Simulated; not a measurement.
# SrSn2Ag2, PBE: a self-consistent calculation at fixed positions

Program: an electronic-structure code (development build), plane waves with its own PAW datasets. The cell matches entry 7209363 of the Crystallography Open Database, at 0.974 times its volume per atom.

## Input

Lengths are in Å, energies in eV and positions fractional. Keys for the starting density, mixing and convergence are left out.

```yaml
crystal:
  lattice:
    - [0.0, 4.629669, 0.0]
    - [4.629669, 0.0, 0.0]
    - [2.314835, 2.314835, -5.814349]
  atoms:
    - { symbol: Sr, position: [0.0, 0.0, 0.0] }
    - { symbol: Sn, position: [0.381, 0.381, 0.238] }
    - { symbol: Sn, position: [0.619, 0.619, 0.762] }
    - { symbol: Ag, position: [0.75, 0.25, 0.5] }
    - { symbol: Ag, position: [0.25, 0.75, 0.5] }
kpoints:
  mp_grid: { grid: [4, 4, 3], shift: [0.5, 0.5, 0.5] }
magnetization:
  spin_polarized: false
scf:
  occupations: { method: fermi_dirac }
  lower_state_search: "off"
hamiltonian:
  pseudopotentials: { kind: paw }
  xc: pbe
basis:
  ecutwfc: 420
```

## Result

- Free energy: -30775.4978 eV per cell, -6155.0996 eV per atom (its zero depends on the PAW datasets)
- Energy extrapolated to zero smearing: -30775.4559 eV per cell
- Valence electrons: 76
- k-points at the start of the run: 16
- Spin: not polarised

Electrons near each atom are the smooth valence density's integral over a sphere (radii in Å: Sr 1.40, Sn 1.40, Ag 1.40). The spheres may overlap, only waves up to 11 Å⁻¹ are summed, and the values aren't ionic charges.

| Atom | Electrons |
|---|---|
| Sr 1 | 8.00 |
| Sn 2 | 12.37 |
| Sn 3 | 12.37 |
| Ag 4 | 18.12 |
| Ag 5 | 18.12 |

Long-wave Fourier components of the smooth valence density, as its integral over the cell times exp(-iG·r), in electrons:

| h k l | d, Å | Re | Im |
|---|---|---|---|
| 0 0 1 | 5.814 | -24.2 | 0.00 |
| 0 1 0 | 4.301 | -8.90 | 0.00 |
| 0 1 1 | 4.301 | -8.90 | 0.00 |
| 1 0 0 | 4.301 | -8.90 | 0.00 |
| 1 0 1 | 4.301 | -8.90 | 0.00 |
| 1 1 1 | 3.274 | -4.28 | 0.00 |
| 1 -1 0 | 3.274 | -4.28 | 0.00 |
| 0 1 2 | 2.972 | 14.6 | 0.00 |
| 0 1 -1 | 2.972 | 14.6 | 0.00 |
| 1 0 2 | 2.972 | 14.6 | 0.00 |
| 1 0 -1 | 2.972 | 14.6 | 0.00 |
| 0 0 2 | 2.907 | 13.3 | 0.00 |
| 1 1 0 | 2.853 | 29.8 | 0.00 |
| 1 1 2 | 2.853 | 29.8 | 0.00 |

This state isn't known to be the ground state.
